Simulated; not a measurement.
# Tl2Ta2S4, PBEsol with spin-orbit coupling: a self-consistent calculation at fixed positions

Program: an electronic-structure code (development build), plane waves with its own PAW datasets. The cell is a known structure type with other elements put in, at an estimated volume, with no exact symmetry. It was generated, and needn't be a real material.

## Input

Lengths are in Å, energies in eV and positions fractional. Keys for the starting density, mixing and convergence are left out.

```yaml
crystal:
  lattice:
    - [0.0025095, -0.00242737, 6.3048407]
    - [3.95867077, -3.95560867, 3.15551844]
    - [3.95630626, 3.95575367, -3.15236915]
  atoms:
    - { symbol: Tl, position: [0.25592, 0.996272, 0.006963] }
    - { symbol: Tl, position: [0.749134, 0.000686, 0.993618] }
    - { symbol: Ta, position: [0.757299, 0.495916, 0.501431] }
    - { symbol: Ta, position: [0.253266, 0.500153, 0.49794] }
    - { symbol: S, position: [0.661808, 0.499802, 0.825184] }
    - { symbol: S, position: [0.154114, 0.181296, 0.502321] }
    - { symbol: S, position: [0.343127, 0.497824, 0.181993] }
    - { symbol: S, position: [0.858276, 0.80799, 0.508032] }
kpoints:
  mp_grid: { grid: [4, 3, 3], shift: [0.5, 0.5, 0.5] }
magnetization:
  noncollinear: true
  spin_orbit: true
scf:
  occupations: { method: fermi_dirac }
hamiltonian:
  pseudopotentials: { kind: paw_fr }
  xc: pbesol
basis:
  ecutwfc: 420
```

## Result

- Free energy: -45862.0184 eV per cell, -5732.7523 eV per atom (its zero depends on the PAW datasets)
- Energy extrapolated to zero smearing: -45861.9269 eV per cell
- Valence electrons: 76
- k-points at the start of the run: 18
- Spin: spinor wavefunctions, with every site's spin moment under 0.01 μB

Electrons near each atom are the smooth valence density's integral over a sphere (radii in Å: Tl 1.40, Ta 1.40, S 1.32). The spheres may overlap, only waves up to 11 Å⁻¹ are summed, and the values aren't ionic charges.

| Atom | Electrons |
|---|---|
| Tl 1 | 11.18 |
| Tl 2 | 11.18 |
| Ta 3 | 11.37 |
| Ta 4 | 11.37 |
| S 5 | 5.38 |
| S 6 | 5.43 |
| S 7 | 5.42 |
| S 8 | 5.47 |

Long-wave Fourier components of the smooth valence density, as its integral over the cell times exp(-iG·r), in electrons:

| h k l | d, Å | Re | Im |
|---|---|---|---|
| 0 0 1 | 5.595 | -5.07 | 0.14 |
| 0 1 0 | 5.595 | -5.52 | 0.00 |
| 1 1 0 | 4.933 | 0.11 | -0.01 |
| 1 1 -1 | 4.932 | 0.39 | 0.06 |
| 1 0 -1 | 4.930 | -0.16 | 0.06 |
| 1 0 0 | 4.928 | 0.34 | -0.14 |
| 0 1 1 | 3.958 | 28.2 | 0.42 |
| 0 1 -1 | 3.954 | 28.6 | 0.11 |
| 2 1 -1 | 3.152 | -16.9 | 1.02 |
| 1 2 0 | 3.087 | -8.50 | -0.16 |
| 1 1 1 | 3.087 | 7.64 | -0.28 |
| 1 2 -1 | 3.086 | 9.42 | 0.39 |
| 1 0 -2 | 3.086 | 9.40 | 0.24 |
| 1 1 -2 | 3.086 | -7.06 | -0.38 |

This state isn't known to be the ground state.
